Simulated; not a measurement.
# Co2F4, a composed functional: a self-consistent calculation at fixed positions

Program: an electronic-structure code (development build), plane waves with its own PAW datasets. The cell is a known structure type with other elements put in, at an estimated volume. It was generated, and needn't be a real material.

## Input

Lengths are in Å, energies in eV and positions fractional. Keys for the starting density, mixing and convergence are left out.

```yaml
crystal:
  lattice:
    - [4.802766, 0.0, 0.0]
    - [0.0, 4.802766, 0.0]
    - [0.0, 0.0, 3.279439]
  atoms:
    - { symbol: Co, position: [0.0, 0.0, 0.0], spin: 3.0 }
    - { symbol: Co, position: [0.5, 0.5, 0.5], spin: -3.0 }
    - { symbol: F, position: [0.302, 0.302, 0.0] }
    - { symbol: F, position: [0.198, 0.802, 0.5] }
    - { symbol: F, position: [0.698, 0.698, 0.0] }
    - { symbol: F, position: [0.802, 0.198, 0.5] }
kpoints:
  mp_grid: { grid: [4, 4, 6], shift: [0, 0, 0] }
magnetization:
  spin_polarized: true
scf:
  occupations: { method: fermi_dirac }
hamiltonian:
  pseudopotentials: { kind: paw }
  xc:
    exchange: pbe
    correlation: pbe
    exx: { coeff: 0.456, omega: 0.233 }
basis:
  ecutwfc: 420
```

## Result

- Free energy: -13484.6867 eV per cell, -2247.4478 eV per atom (its zero depends on the PAW datasets)
- Energy extrapolated to zero smearing: -13484.6867 eV per cell
- Valence electrons: 62
- k-points at the start of the run: 28
- Spin: collinear
- Total spin moment of the cell: about 0.0 μB

Electrons near each atom are the smooth valence density's integral over a sphere (radii in Å: Co 1.39, F 0.96). The spheres may overlap, only waves up to 11 Å⁻¹ are summed, and the values aren't ionic charges. The spin moments are the program's own, from other spheres that don't overlap.

| Atom | Electrons | Spin moment, μB |
|---|---|---|
| Co 1 | 16.08 | 2.72 |
| Co 2 | 16.08 | -2.72 |
| F 3 | 6.80 | -0.02 |
| F 4 | 6.80 | 0.02 |
| F 5 | 6.80 | -0.02 |
| F 6 | 6.80 | 0.02 |

Long-wave Fourier components of the smooth valence density, as its integral over the cell times exp(-iG·r), in electrons:

| h k l | d, Å | Re | Im |
|---|---|---|---|
| 1 1 0 | 3.396 | 28.5 | 0.00 |
| 1 -1 0 | 3.396 | 28.5 | 0.00 |
| 0 1 1 | 2.708 | 16.8 | 0.00 |
| 0 1 -1 | 2.708 | 16.8 | 0.00 |
| 1 0 1 | 2.708 | 16.8 | 0.00 |
| 1 0 -1 | 2.708 | 16.8 | 0.00 |
| 0 2 0 | 2.401 | 6.87 | 0.00 |
| 2 0 0 | 2.401 | 6.87 | 0.00 |
| 1 1 1 | 2.359 | -16.9 | 0.00 |
| 1 1 -1 | 2.359 | -16.9 | 0.00 |
| 1 -1 1 | 2.359 | 16.9 | 0.00 |
| 1 -1 -1 | 2.359 | 16.9 | 0.00 |
| 1 2 0 | 2.148 | 9.98 | 0.00 |
| 1 -2 0 | 2.148 | -9.98 | 0.00 |

This state isn't known to be the ground state.
